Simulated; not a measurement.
# Bi2Ti2Ba, r2SCAN: a self-consistent calculation at fixed positions

Program: an electronic-structure code (development build), plane waves with its own PAW datasets. The cell is a known structure type with other elements put in, then strained and with its atoms displaced. It was generated, and needn't be a real material.

## Input

Lengths are in Å, energies in eV and positions fractional. Keys for the starting density, mixing and convergence are left out.

```yaml
crystal:
  lattice:
    - [2.314516, 4.028495, -0.004905]
    - [-2.387935, 4.070883, 0.001734]
    - [-0.011228, -0.003096, 7.907108]
  atoms:
    - { symbol: Bi, position: [0.370637, 0.313724, 0.266938] }
    - { symbol: Bi, position: [0.655018, 0.662938, 0.730709] }
    - { symbol: Ti, position: [0.342193, 0.345157, 0.629292] }
    - { symbol: Ti, position: [0.668285, 0.653954, 0.377964] }
    - { symbol: Ba, position: [0.014309, 0.997757, 0.99257] }
kpoints:
  mp_grid: { grid: [5, 5, 3], shift: [0.5, 0.0, 0.0] }
magnetization:
  spin_polarized: false
scf:
  occupations: { method: fermi_dirac }
  lower_state_search: "off"
hamiltonian:
  pseudopotentials: { kind: paw }
  xc: r2scan
basis:
  ecutwfc: 500
```

## Result

- Free energy: -35796.6274 eV per cell, -7159.3255 eV per atom (its zero depends on the PAW datasets)
- Energy extrapolated to zero smearing: -35796.5201 eV per cell
- Valence electrons: 64
- k-points at the start of the run: 38
- Spin: not polarised

Electrons near each atom are the smooth valence density's integral over a sphere (radii in Å: Bi 1.40, Ti 1.40, Ba 1.40). The spheres may overlap, only waves up to 11 Å⁻¹ are summed, and the values aren't ionic charges.

| Atom | Electrons |
|---|---|
| Bi 1 | 13.14 |
| Bi 2 | 13.18 |
| Ti 3 | 10.69 |
| Ti 4 | 10.67 |
| Ba 5 | 7.41 |

Long-wave Fourier components of the smooth valence density, as its integral over the cell times exp(-iG·r), in electrons:

| h k l | d, Å | Re | Im |
|---|---|---|---|
| 0 0 1 | 7.907 | -10.3 | 0.72 |
| 0 1 0 | 4.098 | -14.2 | -0.66 |
| 1 1 0 | 4.049 | -10.4 | -0.11 |
| 1 0 0 | 4.035 | -16.9 | 0.87 |
| 0 0 2 | 3.954 | -14.8 | 0.19 |
| 0 1 1 | 3.642 | 5.03 | -1.34 |
| 0 1 -1 | 3.636 | 19.4 | 0.96 |
| 1 1 -1 | 3.605 | 3.56 | -0.42 |
| 1 1 1 | 3.603 | 16.7 | 0.17 |
| 1 0 -1 | 3.598 | 16.5 | -1.98 |
| 1 0 1 | 3.590 | 7.23 | -0.12 |
| 0 1 2 | 2.848 | 1.27 | 1.68 |
| 0 1 -2 | 2.842 | 18.2 | 0.52 |
| 1 1 -2 | 2.830 | -0.59 | -0.90 |

This state isn't known to be the ground state.
